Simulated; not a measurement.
# Sb2F6, a composed functional: a self-consistent calculation at fixed positions

Program: an electronic-structure code (development build), plane waves with its own PAW datasets. The cell is a known structure type with other elements put in, at an estimated volume, with no exact symmetry. It was generated, and needn't be a real material.

## Input

Lengths are in Å, energies in eV and positions fractional. Keys for the starting density, mixing and convergence are left out.

```yaml
crystal:
  lattice:
    - [2.43069748, 3.72128806, -0.06857123]
    - [2.48467059, -3.7571012, 0.05305173]
    - [0.0227618, 0.11836316, -7.23265998]
  atoms:
    - { symbol: Sb, position: [0.207389, 0.77979, 0.74818] }
    - { symbol: Sb, position: [0.8016, 0.211933, 0.25267] }
    - { symbol: F, position: [0.612544, 0.70069, 0.753442] }
    - { symbol: F, position: [0.711423, 0.60777, 0.248391] }
    - { symbol: F, position: [0.031916, 0.444801, 0.93318] }
    - { symbol: F, position: [0.039058, 0.438665, 0.563747] }
    - { symbol: F, position: [0.448976, 0.047556, 0.073846] }
    - { symbol: F, position: [0.445873, 0.035524, 0.424547] }
kpoints:
  mp_grid: { grid: [5, 4, 3], shift: [0.5, 0.5, 0.0] }
magnetization:
  spin_polarized: false
scf:
  occupations: { method: fermi_dirac }
  lower_state_search: "off"
hamiltonian:
  pseudopotentials: { kind: paw }
  xc: { exchange: { rpbe: 0.69, slater: 0.31 }, correlation: pbe }
basis:
  ecutwfc: 420
```

## Result

- Free energy: -17668.5261 eV per cell, -2208.5658 eV per atom (its zero depends on the PAW datasets)
- Energy extrapolated to zero smearing: -17668.5261 eV per cell
- Valence electrons: 72
- k-points at the start of the run: 30
- Spin: not polarised

Electrons near each atom are the smooth valence density's integral over a sphere (radii in Å: Sb 1.40, F 0.96). The spheres may overlap, only waves up to 11 Å⁻¹ are summed, and the values aren't ionic charges.

| Atom | Electrons |
|---|---|
| Sb 1 | 13.29 |
| Sb 2 | 13.33 |
| F 3 | 6.72 |
| F 4 | 6.71 |
| F 5 | 6.73 |
| F 6 | 6.73 |
| F 7 | 6.72 |
| F 8 | 6.75 |

Long-wave Fourier components of the smooth valence density, as the integral over the cell of the density times exp(-iG·r), in electrons:

| h k l | d, Å | Re | Im |
|---|---|---|---|
| 0 0 1 | 7.230 | -0.14 | -0.76 |
| 0 1 0 | 4.135 | -1.73 | 2.18 |
| 1 0 0 | 4.079 | 0.40 | 3.00 |
| 1 -1 0 | 3.737 | -27.5 | 0.42 |
| 0 0 2 | 3.615 | -16.7 | 0.46 |
| 0 1 -1 | 3.609 | 20.7 | 7.19 |
| 1 0 1 | 3.589 | 19.8 | 6.38 |
| 0 1 1 | 3.570 | -21.1 | -7.12 |
| 1 0 -1 | 3.518 | -20.1 | -5.48 |
| 1 -1 1 | 3.365 | -2.32 | -0.35 |
| 1 -1 -1 | 3.277 | 2.94 | -0.95 |
| 0 1 -2 | 2.738 | 1.37 | -12.3 |
| 1 0 2 | 2.737 | 0.79 | -11.7 |
| 0 1 2 | 2.705 | 1.21 | -12.2 |

This state isn't known to be the ground state.
